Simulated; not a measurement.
# TiCd, r2SCAN: a self-consistent calculation at fixed positions

Program: an electronic-structure code (development build), plane waves with its own PAW datasets. The cell is a known structure type with other elements put in, then strained and with its atoms displaced. It was generated, and needn't be a real material.

## Input

Lengths are in Å, energies in eV and positions fractional. Keys for the starting density, mixing and convergence are left out.

```yaml
crystal:
  lattice:
    - [-0.032715, 2.617699, 2.668423]
    - [2.61235, -0.006535, 2.642243]
    - [2.596524, 2.575692, 0.009292]
  atoms:
    - { symbol: Ti, position: [0.018106, 0.007987, 0.036355] }
    - { symbol: Cd, position: [0.548009, 0.525128, 0.441571] }
kpoints:
  mp_grid: { grid: [6, 6, 6], shift: [0.0, 0.0, 0.5] }
magnetization:
  spin_polarized: false
scf:
  occupations: { method: fermi_dirac }
  lower_state_search: "off"
hamiltonian:
  pseudopotentials: { kind: paw }
  xc: r2scan
basis:
  ecutwfc: 500
```

## Result

- Free energy: -10770.6290 eV per cell, -5385.3145 eV per atom (its zero depends on the PAW datasets)
- Energy extrapolated to zero smearing: -10770.5806 eV per cell
- Valence electrons: 32
- k-points at the start of the run: 108
- Spin: not polarised

Electrons near each atom are the smooth valence density's integral over a sphere (radii in Å: Ti 1.40, Cd 1.40). The spheres may overlap, only waves up to 11 Å⁻¹ are summed, and the values aren't ionic charges.

| Atom | Electrons |
|---|---|
| Ti 1 | 10.96 |
| Cd 2 | 19.26 |

Long-wave Fourier components of the smooth valence density, as its integral over the cell times exp(-iG·r), in electrons:

| h k l | d, Å | Re | Im |
|---|---|---|---|
| 1 0 0 | 3.068 | -5.69 | 3.23 |
| 0 1 0 | 3.028 | -6.07 | 1.76 |
| 1 1 1 | 3.018 | -6.72 | -1.55 |
| 0 0 1 | 3.003 | -5.49 | -6.51 |
| 1 1 0 | 2.651 | 17.3 | -6.49 |
| 0 1 1 | 2.620 | 18.0 | 0.78 |
| 1 0 1 | 2.599 | 18.0 | -1.32 |
| 1 0 -1 | 1.869 | 11.0 | -4.69 |
| 2 1 1 | 1.868 | 11.6 | -5.38 |
| 1 -1 0 | 1.863 | 12.7 | -1.48 |
| 1 2 1 | 1.858 | 12.1 | -3.95 |
| 0 1 -1 | 1.843 | 11.4 | -3.35 |
| 1 1 2 | 1.829 | 11.3 | -0.31 |
| 2 1 0 | 1.605 | -1.42 | 3.59 |

This state isn't known to be the ground state.
